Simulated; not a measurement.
# RePt2, r2SCAN: a self-consistent calculation at fixed positions

Program: an electronic-structure code (development build), plane waves with its own PAW datasets. The cell is a known structure type with other elements put in, at an estimated volume. It was generated, and needn't be a real material.

## Input

Lengths are in Å, energies in eV and positions fractional. Keys for the starting density, mixing and convergence are left out.

```yaml
crystal:
  lattice:
    - [0.0, 0.0, 3.90774522]
    - [2.74290782, 0.0, 0.0]
    - [1.37145391, 4.11136718, -1.95387211]
  atoms:
    - { symbol: Re, position: [0.0, 0.0, 0.0] }
    - { symbol: Pt, position: [0.353, 0.647, 0.706] }
    - { symbol: Pt, position: [0.647, 0.353, 0.294] }
kpoints:
  mp_grid: { grid: [5, 7, 5], shift: [0.0, 0.0, 0.5] }
magnetization:
  spin_polarized: false
scf:
  occupations: { method: gaussian, width: 0.0901 }
  lower_state_search: "off"
hamiltonian:
  pseudopotentials: { kind: paw }
  xc: r2scan
basis:
  ecutwfc: 500
```

## Result

- Free energy: -35954.1525 eV per cell, -11984.7175 eV per atom (its zero depends on the PAW datasets)
- Energy extrapolated to zero smearing: -35954.1478 eV per cell
- Valence electrons: 51
- k-points at the start of the run: 54
- Spin: not polarised

Electrons near each atom are the smooth valence density's integral over a sphere (radii in Å: Re 1.40, Pt 1.40). The spheres may overlap, only waves up to 11 Å⁻¹ are summed, and the values aren't ionic charges.

| Atom | Electrons |
|---|---|
| Re 1 | 13.83 |
| Pt 2 | 17.39 |
| Pt 3 | 17.39 |

Long-wave Fourier components of the smooth valence density, as its integral over the cell times exp(-iG·r), in electrons:

| h k l | d, Å | Re | Im |
|---|---|---|---|
| 0 0 1 | 4.111 | 3.28 | 0.00 |
| 1 0 0 | 3.530 | -5.36 | 0.00 |
| 1 0 -1 | 3.530 | -5.36 | 0.00 |
| 0 1 0 | 2.602 | -4.41 | 0.00 |
| 0 1 1 | 2.602 | -4.41 | 0.00 |
| 1 1 0 | 2.245 | 20.8 | 0.00 |
| 1 -1 -1 | 2.245 | 20.8 | 0.00 |
| 1 0 1 | 2.244 | 19.8 | 0.00 |
| 1 0 -2 | 2.244 | 19.8 | 0.00 |
| 0 0 2 | 2.056 | -6.70 | 0.00 |
| 1 1 1 | 1.970 | 1.02 | 0.00 |
| 1 1 -1 | 1.970 | 1.02 | 0.00 |
| 1 -1 0 | 1.970 | 1.02 | 0.00 |
| 1 -1 -2 | 1.970 | 1.02 | 0.00 |

This state isn't known to be the ground state.
